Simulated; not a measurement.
# WPb3, LDA: a self-consistent calculation at fixed positions

Program: an electronic-structure code (development build), plane waves with its own PAW datasets. The cell is a known structure type with other elements put in, at an estimated volume. It was generated, and needn't be a real material.

## Input

Lengths are in Å, energies in eV and positions fractional. Keys for the starting density, mixing and convergence are left out.

```yaml
crystal:
  lattice:
    - [4.79597518, 0.0, 0.0]
    - [0.0, 4.79597518, 0.0]
    - [0.0, 0.0, 4.79597518]
  atoms:
    - { symbol: W, position: [0.0, 0.0, 0.0] }
    - { symbol: Pb, position: [0.0, 0.5, 0.5] }
    - { symbol: Pb, position: [0.5, 0.0, 0.5] }
    - { symbol: Pb, position: [0.5, 0.5, 0.0] }
kpoints:
  mp_grid: { grid: [4, 4, 4], shift: [0.0, 0.0, 0.0] }
magnetization:
  spin_polarized: false
scf:
  occupations: { method: fermi_dirac, width: 0.0171 }
  lower_state_search: "off"
hamiltonian:
  pseudopotentials: { kind: paw }
  xc: lda
basis:
  ecutwfc: 420
```

## Result

- Free energy: -44931.6462 eV per cell, -11232.9115 eV per atom (its zero depends on the PAW datasets)
- Energy extrapolated to zero smearing: -44931.6420 eV per cell
- Valence electrons: 56
- k-points at the start of the run: 10
- Spin: not polarised

Electrons near each atom are the smooth valence density's integral over a sphere (radii in Å: W 1.40, Pb 1.40). The spheres may overlap, only waves up to 11 Å⁻¹ are summed, and the values aren't ionic charges.

| Atom | Electrons |
|---|---|
| W 1 | 11.93 |
| Pb 2 | 12.01 |
| Pb 3 | 12.01 |
| Pb 4 | 12.01 |

Long-wave Fourier components of the smooth valence density, as its integral over the cell times exp(-iG·r), in electrons:

| h k l | d, Å | Re | Im |
|---|---|---|---|
| 0 0 1 | 4.796 | 0.03 | 0.00 |
| 0 1 0 | 4.796 | 0.03 | 0.00 |
| 1 0 0 | 4.796 | 0.03 | 0.00 |
| 0 1 1 | 3.391 | -0.20 | 0.00 |
| 0 1 -1 | 3.391 | -0.20 | 0.00 |
| 1 0 1 | 3.391 | -0.20 | 0.00 |
| 1 0 -1 | 3.391 | -0.20 | 0.00 |
| 1 1 0 | 3.391 | -0.20 | 0.00 |
| 1 -1 0 | 3.391 | -0.20 | 0.00 |
| 1 1 1 | 2.769 | 27.1 | 0.00 |
| 1 1 -1 | 2.769 | 27.1 | 0.00 |
| 1 -1 1 | 2.769 | 27.1 | 0.00 |
| 1 -1 -1 | 2.769 | 27.1 | 0.00 |
| 0 0 2 | 2.398 | 22.3 | 0.00 |

This state isn't known to be the ground state.
